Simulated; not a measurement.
# C3NO2PH8, PBE: a self-consistent calculation at fixed positions

Program: an electronic-structure code (development build), plane waves with its own PAW datasets. The system is an isolated atom, molecule or cluster in a periodic box.

## Input

Lengths are in Å, energies in eV and positions fractional. Keys for the starting density, mixing and convergence are left out.

```yaml
crystal:
  lattice:
    - [16.763561, 0.0, 0.0]
    - [0.0, 17.55549, 0.0]
    - [0.0, 0.0, 14.86393]
  atoms:
    - { symbol: C, position: [0.551108322, 0.486936818, 0.515308246] }
    - { symbol: C, position: [0.546090214, 0.556030021, 0.491550041] }
    - { symbol: C, position: [0.5906612, 0.618992398, 0.54400775] }
    - { symbol: "N", position: [0.508267842, 0.422861813, 0.469835027] }
    - { symbol: O, position: [0.558045321, 0.366485283, 0.465927566] }
    - { symbol: O, position: [0.494421225, 0.579883281, 0.42350071] }
    - { symbol: P, position: [0.405435909, 0.601991212, 0.475972338] }
    - { symbol: H, position: [0.593888086, 0.467027594, 0.569437099] }
    - { symbol: H, position: [0.55462174, 0.643642593, 0.59913947] }
    - { symbol: H, position: [0.61193866, 0.660598315, 0.500719807] }
    - { symbol: H, position: [0.644564607, 0.589964036, 0.574954341] }
    - { symbol: H, position: [0.463101772, 0.408974953, 0.511080536] }
    - { symbol: H, position: [0.558677102, 0.339401685, 0.52438453] }
    - { symbol: H, position: [0.389088516, 0.53685421, 0.515296043] }
    - { symbol: H, position: [0.355435393, 0.592233472, 0.40086053] }
kpoints:
  mp_grid: { grid: [1, 1, 1], shift: [0.0, 0.0, 0.0] }
magnetization:
  spin_polarized: false
scf:
  occupations: { method: fermi_dirac }
  lower_state_search: "off"
hamiltonian:
  pseudopotentials: { kind: paw }
  xc: pbe
basis:
  ecutwfc: 420
```

## Result

- Free energy: -3150.1929 eV per cell, -210.0129 eV per atom (its zero depends on the PAW datasets)
- Energy extrapolated to zero smearing: -3150.1929 eV per cell
- Valence electrons: 42
- k-points at the start of the run: 1
- Spin: not polarised

Electrons near each atom are the smooth valence density's integral over a sphere (radii in Å: C 1.06, N 1.02, O 0.95, P 1.39, H 0.66). The spheres may overlap, only waves up to 11 Å⁻¹ are summed, and the values aren't ionic charges.

| Atom | Electrons |
|---|---|
| C 1 | 4.78 |
| C 2 | 4.96 |
| C 3 | 4.61 |
| N 4 | 5.78 |
| O 5 | 6.11 |
| O 6 | 5.89 |
| P 7 | 5.47 |
| H 8 | 0.82 |
| H 9 | 0.85 |
| H 10 | 0.94 |
| H 11 | 0.82 |
| H 12 | 1.01 |
| H 13 | 1.01 |
| H 14 | 0.84 |
| H 15 | 0.76 |

Long-wave Fourier components of the smooth valence density, as its integral over the cell times exp(-iG·r), in electrons:

| h k l | d, Å | Re | Im |
|---|---|---|---|
| 0 1 0 | 17.555 | -34.0 | 4.12 |
| 1 0 0 | 16.764 | -37.6 | 4.99 |
| 0 0 1 | 14.864 | -39.3 | -3.48 |
| 1 1 0 | 12.124 | 31.9 | -6.41 |
| 1 -1 0 | 12.124 | 29.2 | -0.87 |
| 0 1 1 | 11.344 | 31.3 | -0.44 |
| 0 1 -1 | 11.344 | 32.4 | -6.33 |
| 1 0 1 | 11.122 | 33.5 | -1.32 |
| 1 0 -1 | 11.122 | 37.0 | -8.29 |
| 1 1 1 | 9.395 | -28.1 | 1.28 |
| 1 1 -1 | 9.395 | -31.8 | 10.1 |
| 1 -1 1 | 9.395 | -26.4 | -0.14 |
| 1 -1 -1 | 9.395 | -28.4 | 2.85 |
| 0 2 0 | 8.778 | 15.1 | -6.82 |

This state isn't known to be the ground state.
